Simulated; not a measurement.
# Si2Rh4Ce2, a composed functional: a self-consistent calculation at fixed positions

Program: an electronic-structure code (development build), plane waves with its own PAW datasets. The cell is strained, with displaced atoms. It was generated, and needn't be a real material.

## Input

Lengths are in Å, energies in eV and positions fractional. Keys for the starting density, mixing and convergence are left out.

```yaml
crystal:
  lattice:
    - [3.893622, -0.015108, -0.021155]
    - [1.979953, -8.659063, -0.067328]
    - [0.021292, -0.026039, -3.967085]
  atoms:
    - { symbol: Si, position: [0.30787, 0.363998, 0.716804] }
    - { symbol: Si, position: [0.645023, 0.662374, 0.251977] }
    - { symbol: Rh, position: [0.816534, 0.505867, 0.737751] }
    - { symbol: Rh, position: [0.223298, 0.473512, 0.285065] }
    - { symbol: Ce, position: [0.090327, 0.804822, 0.739802] }
    - { symbol: Ce, position: [0.867792, 0.221518, 0.276689] }
    - { symbol: Rh, position: [0.440769, 0.098534, 0.735947] }
    - { symbol: Rh, position: [0.597192, 0.884104, 0.208352] }
kpoints:
  mp_grid: { grid: [5, 2, 5], shift: [0.0, 0.0, 0.5] }
magnetization:
  spin_polarized: false
scf:
  occupations: { method: fermi_dirac }
  lower_state_search: standard
hamiltonian:
  pseudopotentials: { kind: paw }
  xc: { exchange: r2scan, correlation: pbe }
basis:
  ecutwfc: 500
```

## Result

- Free energy: -40117.8346 eV per cell, -5014.7293 eV per atom (its zero depends on the PAW datasets)
- Energy extrapolated to zero smearing: -40117.7032 eV per cell
- Valence electrons: 100
- k-points at the start of the run: 26
- Spin: not polarised

Electrons near each atom are the smooth valence density's integral over a sphere (radii in Å: Si 1.40, Rh 1.40, Ce 1.40). The spheres may overlap, only waves up to 11 Å⁻¹ are summed, and the values aren't ionic charges.

| Atom | Electrons |
|---|---|
| Si 1 | 5.46 |
| Si 2 | 4.79 |
| Rh 3 | 17.00 |
| Rh 4 | 17.08 |
| Ce 5 | 9.47 |
| Ce 6 | 9.45 |
| Rh 7 | 16.53 |
| Rh 8 | 16.89 |

Long-wave Fourier components of the smooth valence density, as its integral over the cell times exp(-iG·r), in electrons:

| h k l | d, Å | Re | Im |
|---|---|---|---|
| 0 1 0 | 8.651 | -5.47 | -0.82 |
| 0 2 0 | 4.325 | 18.2 | 6.43 |
| 0 0 1 | 3.967 | -3.67 | 0.73 |
| 1 1 0 | 3.805 | -25.9 | 2.65 |
| 1 0 0 | 3.792 | -7.13 | 2.75 |
| 0 1 1 | 3.624 | 8.98 | 5.55 |
| 0 1 -1 | 3.588 | 1.11 | 2.63 |
| 1 2 0 | 3.238 | -4.86 | 0.26 |
| 1 -1 0 | 3.216 | -14.6 | 2.09 |
| 0 2 1 | 2.943 | 16.1 | 6.90 |
| 0 2 -1 | 2.905 | -20.1 | -1.31 |
| 0 3 0 | 2.884 | -32.5 | -4.50 |
| 1 1 1 | 2.764 | 7.35 | -3.46 |
| 1 0 1 | 2.752 | -5.73 | 5.13 |

This state isn't known to be the ground state.
